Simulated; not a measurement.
# Co2F4, a composed functional: a self-consistent calculation at fixed positions

Program: an electronic-structure code (development build), plane waves with its own PAW datasets. The cell matches entry 9007537 of the Crystallography Open Database, at 1.046 times its volume per atom.

## Input

Lengths are in Å, energies in eV and positions fractional. Keys for the starting density, mixing and convergence are left out.

```yaml
crystal:
  lattice:
    - [4.765946, 0.0, 0.0]
    - [0.0, 4.765946, 0.0]
    - [0.0, 0.0, 3.225139]
  atoms:
    - { symbol: Co, position: [0.0, 0.0, 0.0], spin: 3.0 }
    - { symbol: Co, position: [0.5, 0.5, 0.5], spin: 3.0 }
    - { symbol: F, position: [0.3052, 0.3052, 0.0], spin: 0.0 }
    - { symbol: F, position: [0.1948, 0.8052, 0.5], spin: 0.0 }
    - { symbol: F, position: [0.6948, 0.6948, 0.0], spin: 0.0 }
    - { symbol: F, position: [0.8052, 0.1948, 0.5], spin: 0.0 }
kpoints:
  mp_grid: { grid: [2, 2, 3], shift: [0, 0, 0] }
magnetization:
  spin_polarized: true
scf:
  occupations: { method: gaussian, width: 0.0198 }
  lower_state_search: full
hamiltonian:
  pseudopotentials: { kind: paw }
  xc:
    exchange: pbe
    correlation: pbe
    exx: { coeff: 0.398, omega: 0.131 }
basis:
  ecutwfc: 420
```

## Result

The hybrid ran on the mesh above. Its free energy and density were then corrected to a 4×4×6 mesh, by adding the change that a PBE run showed between the two meshes.

- Free energy: -13484.8472 eV per cell, -2247.4745 eV per atom (its zero depends on the PAW datasets)
- Valence electrons: 62
- Spin: collinear
- Total spin moment of the cell: about 0.0 μB

Electrons near each atom are the smooth valence density's integral over a sphere (radii in Å: Co 1.39, F 0.96). The spheres may overlap, only waves up to 11 Å⁻¹ are summed, and the values aren't ionic charges. The spin moments are the program's own, from other spheres that don't overlap.

| Atom | Electrons | Spin moment, μB |
|---|---|---|
| Co 1 | 16.22 | -2.71 |
| Co 2 | 16.22 | 2.71 |
| F 3 | 6.80 | 0.02 |
| F 4 | 6.80 | -0.02 |
| F 5 | 6.80 | 0.02 |
| F 6 | 6.80 | -0.02 |

Long-wave Fourier components of the smooth valence density, as its integral over the cell times exp(-iG·r), in electrons:

| h k l | d, Å | Re | Im |
|---|---|---|---|
| 1 1 0 | 3.370 | 28.7 | 0.00 |
| 1 -1 0 | 3.370 | 28.7 | 0.00 |
| 0 1 1 | 2.671 | 16.3 | 0.00 |
| 0 1 -1 | 2.671 | 16.3 | 0.00 |
| 1 0 1 | 2.671 | 16.3 | 0.00 |
| 1 0 -1 | 2.671 | 16.3 | 0.00 |
| 0 2 0 | 2.383 | 7.36 | 0.00 |
| 2 0 0 | 2.383 | 7.36 | 0.00 |
| 1 1 1 | 2.330 | -16.5 | 0.00 |
| 1 1 -1 | 2.330 | -16.5 | 0.00 |
| 1 -1 1 | 2.330 | 16.5 | 0.00 |
| 1 -1 -1 | 2.330 | 16.5 | 0.00 |
| 1 2 0 | 2.131 | 10.3 | 0.00 |
| 1 -2 0 | 2.131 | -10.3 | 0.00 |

This state isn't known to be the ground state.
